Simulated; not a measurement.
# Co2VGa, HSE06: a self-consistent calculation at fixed positions

Program: an electronic-structure code (development build), plane waves with its own PAW datasets. The cell is strained, with displaced atoms. It was generated, and needn't be a real material.

## Input

Lengths are in Å, energies in eV and positions fractional. Keys for the starting density, mixing and convergence are left out.

```yaml
crystal:
  lattice:
    - [0.12029, 2.8431, 2.889668]
    - [2.927165, -0.01783, 3.027787]
    - [2.931675, 2.98573, -0.022341]
  atoms:
    - { symbol: Co, position: [0.263744, 0.233247, 0.258751] }
    - { symbol: Co, position: [0.746301, 0.753972, 0.767452] }
    - { symbol: V, position: [0.51003, 0.49416, 0.495492] }
    - { symbol: Ga, position: [0.995473, 0.984636, 0.011586] }
kpoints:
  mp_grid: { grid: [4, 3, 3], shift: [0, 0, 0] }
magnetization:
  spin_polarized: false
scf:
  occupations: { method: fermi_dirac }
hamiltonian:
  pseudopotentials: { kind: paw }
  xc: hse06
basis:
  ecutwfc: 420
```

## Result

The hybrid ran on the mesh above. Its free energy and density were then corrected to a 6×5×5 mesh, by adding the change that a PBE run showed between the two meshes.

- Free energy: -16942.0066 eV per cell, -4235.5017 eV per atom (its zero depends on the PAW datasets)
- Valence electrons: 60
- k-points at the start of the run: 19
- Spin: not polarised

Electrons near each atom are the smooth valence density's integral over a sphere (radii in Å: Co 1.39, V 1.40, Ga 1.40). The spheres may overlap, only waves up to 11 Å⁻¹ are summed, and the values aren't ionic charges.

| Atom | Electrons |
|---|---|
| Co 1 | 17.00 |
| Co 2 | 16.98 |
| V 3 | 12.28 |
| Ga 4 | 12.48 |

Long-wave Fourier components of the smooth valence density, as the integral over the cell of the density times exp(-iG·r), in electrons:

| h k l | d, Å | Re | Im |
|---|---|---|---|
| 0 0 1 | 3.434 | 1.42 | -1.04 |
| 0 1 0 | 3.425 | 2.42 | 0.68 |
| 1 1 1 | 3.403 | -0.33 | 0.56 |
| 1 0 0 | 3.218 | -0.68 | 0.87 |
| 1 1 0 | 2.965 | -7.97 | 0.70 |
| 1 0 1 | 2.918 | -7.78 | 2.18 |
| 0 1 1 | 2.865 | -7.88 | 1.78 |
| 0 1 -1 | 2.140 | 33.3 | 3.75 |
| 1 2 1 | 2.104 | 32.9 | 0.63 |
| 1 1 2 | 2.092 | 32.7 | -3.07 |
| 2 1 1 | 2.024 | 31.8 | -1.81 |
| 1 0 -1 | 2.019 | 31.7 | 1.16 |
| 1 -1 0 | 2.000 | 31.4 | -2.39 |
| 1 2 0 | 1.821 | -0.05 | 1.30 |

A later search on this cell and these settings reached a state 39 meV per atom lower, so the state above isn't the ground state. Spin polarisation was switched off, and a magnetic state may lie much lower.
